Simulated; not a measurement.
# Ir2S2Tl, ωPBEh: a self-consistent calculation at fixed positions

Program: an electronic-structure code (development build), plane waves with its own PAW datasets. The cell is a known structure type with other elements put in, at an estimated volume. It was generated, and needn't be a real material.

## Input

Lengths are in Å, energies in eV and positions fractional. Keys for the starting density, mixing and convergence are left out.

```yaml
crystal:
  lattice:
    - [0.0, 3.903946, 0.0]
    - [3.903946, 0.0, 0.0]
    - [1.951973, 1.951973, -6.573496]
  atoms:
    - { symbol: Ir, position: [0.75, 0.25, 0.5], spin: 1.0 }
    - { symbol: Ir, position: [0.25, 0.75, 0.5], spin: 1.0 }
    - { symbol: S, position: [0.36, 0.36, 0.28] }
    - { symbol: S, position: [0.64, 0.64, 0.72] }
    - { symbol: Tl, position: [0.0, 0.0, 0.0] }
kpoints:
  mp_grid: { grid: [3, 3, 2], shift: [0, 0, 0] }
magnetization:
  spin_polarized: true
scf:
  occupations: { method: fermi_dirac }
hamiltonian:
  pseudopotentials: { kind: paw }
  xc: wpbeh
basis:
  ecutwfc: 420
```

## Result

The hybrid ran on the mesh above. Its free energy and density were then corrected to a 5×5×3 mesh, by adding the change that a PBE run showed between the two meshes.

- Free energy: -37093.5672 eV per cell, -7418.7134 eV per atom (its zero depends on the PAW datasets)
- Valence electrons: 59
- k-points at the start of the run: 8
- Spin: collinear, with every site's spin moment under 0.01 μB

Electrons near each atom are the smooth valence density's integral over a sphere (radii in Å: Ir 1.40, S 1.32, Tl 1.40). The spheres may overlap, only waves up to 11 Å⁻¹ are summed, and the values aren't ionic charges.

| Atom | Electrons |
|---|---|
| Ir 1 | 16.12 |
| Ir 2 | 16.12 |
| S 3 | 5.49 |
| S 4 | 5.49 |
| Tl 5 | 11.14 |

Long-wave Fourier components of the smooth valence density, as its integral over the cell times exp(-iG·r), in electrons:

| h k l | d, Å | Re | Im |
|---|---|---|---|
| 0 0 1 | 6.574 | -20.9 | 0.00 |
| 0 1 0 | 3.742 | 3.99 | 0.00 |
| 0 1 1 | 3.742 | 3.98 | 0.00 |
| 1 0 0 | 3.742 | 3.99 | 0.00 |
| 1 0 1 | 3.742 | 3.98 | 0.00 |
| 0 0 2 | 3.287 | 23.6 | 0.00 |
| 0 1 -1 | 2.915 | 10.8 | 0.00 |
| 1 0 -1 | 2.915 | 10.8 | 0.00 |
| 0 1 2 | 2.915 | 10.8 | 0.00 |
| 1 0 2 | 2.915 | 10.8 | 0.00 |
| 1 1 1 | 2.760 | -7.54 | 0.00 |
| 1 -1 0 | 2.760 | -7.55 | 0.00 |
| 1 1 0 | 2.545 | 21.6 | 0.00 |
| 1 1 2 | 2.545 | 21.6 | 0.00 |

This state isn't known to be the ground state.
